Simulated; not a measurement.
# Tl8Rb2Au2, r2SCAN: a self-consistent calculation at fixed positions

Program: an electronic-structure code (development build), plane waves with its own PAW datasets. The cell is a known structure type with other elements put in, at an estimated volume, with no exact symmetry. It was generated, and needn't be a real material.

## Input

Lengths are in Å, energies in eV and positions fractional. Keys for the starting density, mixing and convergence are left out.

```yaml
crystal:
  lattice:
    - [-0.11413211, 6.09215687, 0.06053123]
    - [1.43245047, -3.00944366, 6.24886781]
    - [9.85646482, -0.18873785, 0.02622291]
  atoms:
    - { symbol: Tl, position: [0.326174, 0.043109, 0.141136] }
    - { symbol: Tl, position: [0.780819, 0.965802, 0.354483] }
    - { symbol: Tl, position: [0.710826, 0.964687, 0.855846] }
    - { symbol: Tl, position: [0.204187, 0.032761, 0.646797] }
    - { symbol: Rb, position: [0.71853, 0.499634, 0.74522] }
    - { symbol: Rb, position: [0.276108, 0.511983, 0.244402] }
    - { symbol: Tl, position: [0.165709, 0.366129, 0.941352] }
    - { symbol: Tl, position: [0.289927, 0.615564, 0.570561] }
    - { symbol: Tl, position: [0.826546, 0.630324, 0.069488] }
    - { symbol: Tl, position: [0.691546, 0.373503, 0.43418] }
    - { symbol: Au, position: [0.996326, 0.010831, 0.998074] }
    - { symbol: Au, position: [0.517734, 0.016348, 0.503462] }
kpoints:
  mp_grid: { grid: [3, 3, 2], shift: [0.5, 0.5, 0.5] }
magnetization:
  spin_polarized: false
scf:
  occupations: { method: fermi_dirac, width: 0.1336 }
  lower_state_search: "off"
hamiltonian:
  pseudopotentials: { kind: paw }
  xc: r2scan
basis:
  ecutwfc: 500
```

## Result

- Free energy: -124541.1899 eV per cell, -10378.4325 eV per atom (its zero depends on the PAW datasets)
- Energy extrapolated to zero smearing: -124541.0377 eV per cell
- Valence electrons: 160
- k-points at the start of the run: 9
- Spin: not polarised

Electrons near each atom are the smooth valence density's integral over a sphere (radii in Å: Tl 1.40, Rb 1.40, Au 1.40). The spheres may overlap, only waves up to 11 Å⁻¹ are summed, and the values aren't ionic charges.

| Atom | Electrons |
|---|---|
| Tl 1 | 11.45 |
| Tl 2 | 11.41 |
| Tl 3 | 11.75 |
| Tl 4 | 11.36 |
| Rb 5 | 7.50 |
| Rb 6 | 7.51 |
| Tl 7 | 11.64 |
| Tl 8 | 11.36 |
| Tl 9 | 11.46 |
| Tl 10 | 11.59 |
| Au 11 | 18.98 |
| Au 12 | 18.53 |

Long-wave Fourier components of the smooth valence density, as its integral over the cell times exp(-iG·r), in electrons:

| h k l | d, Å | Re | Im |
|---|---|---|---|
| 0 0 1 | 9.617 | 0.73 | 0.38 |
| 0 1 0 | 6.274 | 31.3 | -3.47 |
| 0 1 1 | 5.870 | 1.17 | 1.31 |
| 1 0 0 | 5.521 | -0.95 | 3.14 |
| 1 -1 0 | 5.435 | 6.02 | 2.21 |
| 1 -1 -1 | 5.021 | 42.3 | 0.09 |
| 1 0 1 | 4.913 | 41.6 | 0.82 |
| 0 0 2 | 4.808 | 35.6 | -2.49 |
| 0 1 -1 | 4.800 | 0.83 | -0.50 |
| 1 0 -1 | 4.672 | 34.4 | -3.64 |
| 1 -1 1 | 4.487 | 33.3 | 3.83 |
| 0 1 2 | 4.293 | 26.0 | -2.49 |
| 1 -1 -2 | 3.861 | 27.3 | -0.41 |
| 1 0 2 | 3.735 | -27.9 | 2.46 |

This state isn't known to be the ground state.
